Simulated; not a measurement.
# Si8Co4Tb8, PBE: a self-consistent calculation at fixed positions

Program: an electronic-structure code (development build), plane waves with its own PAW datasets. The cell is a slab in vacuum. It was generated, and needn't be a real material.

## Input

Lengths are in Å, energies in eV and positions fractional. Keys for the starting density, mixing and convergence are left out.

```yaml
crystal:
  lattice:
    - [4.002337, 0.0, 0.0]
    - [2.005311, -8.459748, 0.0]
    - [0.0, 0.0, 17.853253]
  atoms:
    - { symbol: Si, position: [0.991977, 0.545929, 0.222145] }
    - { symbol: Si, position: [0.517237, 0.493181, 0.507374] }
    - { symbol: Si, position: [0.524555, 0.433286, 0.062843] }
    - { symbol: Si, position: [0.037695, 0.410956, 0.358561] }
    - { symbol: Co, position: [0.105871, 0.384787, 0.110816] }
    - { symbol: Co, position: [0.577989, 0.328391, 0.411978] }
    - { symbol: Co, position: [0.484231, 0.612831, 0.172142] }
    - { symbol: Co, position: [0.913079, 0.58708, 0.44575] }
    - { symbol: Tb, position: [0.931727, 0.683993, 0.044404] }
    - { symbol: Tb, position: [0.426643, 0.620666, 0.331509] }
    - { symbol: Tb, position: [0.577616, 0.320736, 0.23416] }
    - { symbol: Tb, position: [0.053903, 0.276678, 0.528435] }
    - { symbol: Tb, position: [0.79323, 0.858168, 0.229449] }
    - { symbol: Tb, position: [0.305149, 0.839945, 0.504424] }
    - { symbol: Tb, position: [0.656763, 0.101098, 0.057167] }
    - { symbol: Tb, position: [0.227543, 0.077089, 0.359532] }
    - { symbol: Si, position: [0.321255, 0.86567, 0.097149] }
    - { symbol: Si, position: [0.809845, 0.843054, 0.384476] }
    - { symbol: Si, position: [0.209387, 0.106449, 0.174359] }
    - { symbol: Si, position: [0.66513, 0.049215, 0.455425] }
kpoints:
  mp_grid: { grid: [5, 2, 1], shift: [0.0, 0.0, 0.0] }
magnetization:
  spin_polarized: false
scf:
  occupations: { method: fermi_dirac }
  lower_state_search: "off"
hamiltonian:
  pseudopotentials: { kind: paw }
  xc: pbe
basis:
  ecutwfc: 420
```

## Result

- Free energy: -105107.0803 eV per cell, -5255.3540 eV per atom (its zero depends on the PAW datasets)
- Energy extrapolated to zero smearing: -105103.9237 eV per cell
- Valence electrons: 252
- k-points at the start of the run: 6
- Spin: not polarised

Electrons near each atom are the smooth valence density's integral over a sphere (radii in Å: Si 1.40, Co 1.39, Tb 1.40). The spheres may overlap, only waves up to 11 Å⁻¹ are summed, and the values aren't ionic charges.

| Atom | Electrons |
|---|---|
| Si 1 | 3.92 |
| Si 2 | 3.68 |
| Si 3 | 3.79 |
| Si 4 | 3.90 |
| Co 5 | 17.05 |
| Co 6 | 17.10 |
| Co 7 | 17.06 |
| Co 8 | 17.04 |
| Tb 9 | 17.02 |
| Tb 10 | 17.18 |
| Tb 11 | 17.09 |
| Tb 12 | 17.00 |
| Tb 13 | 17.02 |
| Tb 14 | 16.99 |
| Tb 15 | 16.97 |
| Tb 16 | 17.17 |
| Si 17 | 3.55 |
| Si 18 | 3.82 |
| Si 19 | 3.44 |
| Si 20 | 3.89 |

Long-wave Fourier components of the smooth valence density, as its integral over the cell times exp(-iG·r), in electrons:

| h k l | d, Å | Re | Im |
|---|---|---|---|
| 0 0 1 | 17.853 | -31.5 | -133 |
| 0 0 2 | 8.927 | 33.9 | -9.86 |
| 0 1 0 | 8.460 | -29.2 | -1.31 |
| 0 1 1 | 7.645 | 5.08 | 28.6 |
| 0 1 -1 | 7.645 | -1.54 | -12.0 |
| 0 1 2 | 6.140 | 1.89 | -1.04 |
| 0 1 -2 | 6.140 | 2.04 | -10.4 |
| 0 0 3 | 5.951 | -26.9 | -42.9 |
| 0 1 3 | 4.867 | 7.80 | 11.6 |
| 0 1 -3 | 4.867 | 23.0 | -11.6 |
| 0 0 4 | 4.463 | 13.4 | -9.17 |
| 0 2 0 | 4.230 | -17.9 | -4.84 |
| 0 2 1 | 4.116 | 2.22 | -16.4 |
| 0 2 -1 | 4.116 | 13.5 | -15.7 |

This state isn't known to be the ground state.
